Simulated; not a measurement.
# Cl4Dy2, r2SCAN: a self-consistent calculation at fixed positions

Program: an electronic-structure code (development build), plane waves with its own PAW datasets. The cell is a known structure type with other elements put in, at an estimated volume. It was generated, and needn't be a real material.

## Input

Lengths are in Å, energies in eV and positions fractional. Keys for the starting density, mixing and convergence are left out.

```yaml
crystal:
  lattice:
    - [0.0, 4.25504065, 4.25504065]
    - [4.25504065, 0.0, 4.25504065]
    - [4.25504065, 4.25504065, 0.0]
  atoms:
    - { symbol: Cl, position: [0.625, 0.625, 0.625] }
    - { symbol: Cl, position: [0.125, 0.625, 0.625] }
    - { symbol: Cl, position: [0.625, 0.625, 0.125] }
    - { symbol: Cl, position: [0.625, 0.125, 0.625] }
    - { symbol: Dy, position: [0.0, 0.0, 0.0] }
    - { symbol: Dy, position: [0.25, 0.25, 0.25] }
kpoints:
  mp_grid: { grid: [4, 4, 4], shift: [0.0, 0.0, 0.0] }
magnetization:
  spin_polarized: false
scf:
  occupations: { method: fermi_dirac }
  lower_state_search: standard
hamiltonian:
  pseudopotentials: { kind: paw }
  xc: r2scan
basis:
  ecutwfc: 500
```

## Result

- Free energy: -25567.0192 eV per cell, -4261.1699 eV per atom (its zero depends on the PAW datasets)
- Energy extrapolated to zero smearing: -25566.6530 eV per cell
- Valence electrons: 68
- k-points at the start of the run: 36 (the crystal's symmetry wasn't imposed)
- Spin: not polarised

Electrons near each atom are the smooth valence density's integral over a sphere (radii in Å: Cl 1.28, Dy 1.40). The spheres may overlap, only waves up to 11 Å⁻¹ are summed, and the values aren't ionic charges.

| Atom | Electrons |
|---|---|
| Cl 1 | 6.21 |
| Cl 2 | 6.21 |
| Cl 3 | 6.21 |
| Cl 4 | 6.21 |
| Dy 5 | 17.68 |
| Dy 6 | 17.68 |

Long-wave Fourier components of the smooth valence density, as the integral over the cell of the density times exp(-iG·r), in electrons:

| h k l | d, Å | Re | Im |
|---|---|---|---|
| 0 1 0 | 4.913 | 8.17 | -8.16 |
| 1 0 0 | 4.913 | 8.15 | -8.15 |
| 1 1 1 | 4.913 | 8.15 | 8.15 |
| 0 0 1 | 4.913 | 8.15 | -8.15 |
| 1 1 2 | 3.009 | 25.5 | 0.00 |
| 1 -1 0 | 3.009 | 25.5 | 0.00 |
| 0 1 -1 | 3.009 | 25.5 | 0.00 |
| 1 0 -1 | 3.009 | 25.5 | 0.00 |
| 1 2 1 | 3.009 | 25.5 | 0.00 |
| 2 1 1 | 3.009 | 25.5 | 0.00 |
| 0 1 2 | 2.566 | 15.2 | 15.2 |
| 0 2 1 | 2.566 | 15.2 | 15.2 |
| 1 0 2 | 2.566 | 15.2 | 15.2 |
| 1 2 2 | 2.566 | 15.2 | -15.2 |

This state isn't known to be the ground state. Spin polarisation was switched off, and a magnetic state may lie much lower.
